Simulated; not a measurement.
# Sn2Fe6, LDA: a self-consistent calculation at fixed positions

Program: an electronic-structure code (development build), plane waves with its own PAW datasets. The cell is a known structure type with other elements put in, at an estimated volume. It was generated, and needn't be a real material.

## Input

Lengths are in Å, energies in eV and positions fractional. Keys for the starting density, mixing and convergence are left out.

```yaml
crystal:
  lattice:
    - [5.23081696, 0.0, 0.0]
    - [0.0, 5.23081696, 0.0]
    - [0.0, 0.0, 5.23081696]
  atoms:
    - { symbol: Sn, position: [0.0, 0.0, 0.0] }
    - { symbol: Sn, position: [0.5, 0.5, 0.5] }
    - { symbol: Fe, position: [0.25, 0.0, 0.5] }
    - { symbol: Fe, position: [0.5, 0.75, 0.0] }
    - { symbol: Fe, position: [0.75, 0.0, 0.5] }
    - { symbol: Fe, position: [0.5, 0.25, 0.0] }
    - { symbol: Fe, position: [0.0, 0.5, 0.75] }
    - { symbol: Fe, position: [0.0, 0.5, 0.25] }
kpoints:
  mp_grid: { grid: [4, 4, 4], shift: [0.5, 0.5, 0.5] }
magnetization:
  spin_polarized: false
scf:
  occupations: { method: fermi_dirac }
  lower_state_search: "off"
hamiltonian:
  pseudopotentials: { kind: paw }
  xc: lda
basis:
  ecutwfc: 420
```

## Result

- Free energy: -38268.6265 eV per cell, -4783.5783 eV per atom (its zero depends on the PAW datasets)
- Energy extrapolated to zero smearing: -38268.1143 eV per cell
- Valence electrons: 124
- k-points at the start of the run: 4
- Spin: not polarised

Electrons near each atom are the smooth valence density's integral over a sphere (radii in Å: Sn 1.40, Fe 1.40). The spheres may overlap, only waves up to 11 Å⁻¹ are summed, and the values aren't ionic charges.

| Atom | Electrons |
|---|---|
| Sn 1 | 12.21 |
| Sn 2 | 12.21 |
| Fe 3 | 15.25 |
| Fe 4 | 15.25 |
| Fe 5 | 15.25 |
| Fe 6 | 15.25 |
| Fe 7 | 15.25 |
| Fe 8 | 15.25 |

Long-wave Fourier components of the smooth valence density, as the integral over the cell of the density times exp(-iG·r), in electrons:

| h k l | d, Å | Re | Im |
|---|---|---|---|
| 0 1 1 | 3.699 | -6.30 | 0.00 |
| 0 1 -1 | 3.699 | -6.30 | 0.00 |
| 1 0 1 | 3.699 | -6.30 | 0.00 |
| 1 0 -1 | 3.699 | -6.30 | 0.00 |
| 1 1 0 | 3.699 | -6.30 | 0.00 |
| 1 -1 0 | 3.699 | -6.30 | 0.00 |
| 0 0 2 | 2.615 | 35.3 | 0.00 |
| 0 2 0 | 2.615 | 35.3 | 0.00 |
| 2 0 0 | 2.615 | 35.3 | 0.00 |
| 0 1 2 | 2.339 | 38.4 | 0.00 |
| 0 1 -2 | 2.339 | 38.4 | 0.00 |
| 0 2 1 | 2.339 | -38.4 | 0.00 |
| 0 2 -1 | 2.339 | -38.4 | 0.00 |
| 1 0 2 | 2.339 | -38.4 | 0.00 |

This state isn't known to be the ground state. Spin polarisation was switched off, and a magnetic state may lie much lower.
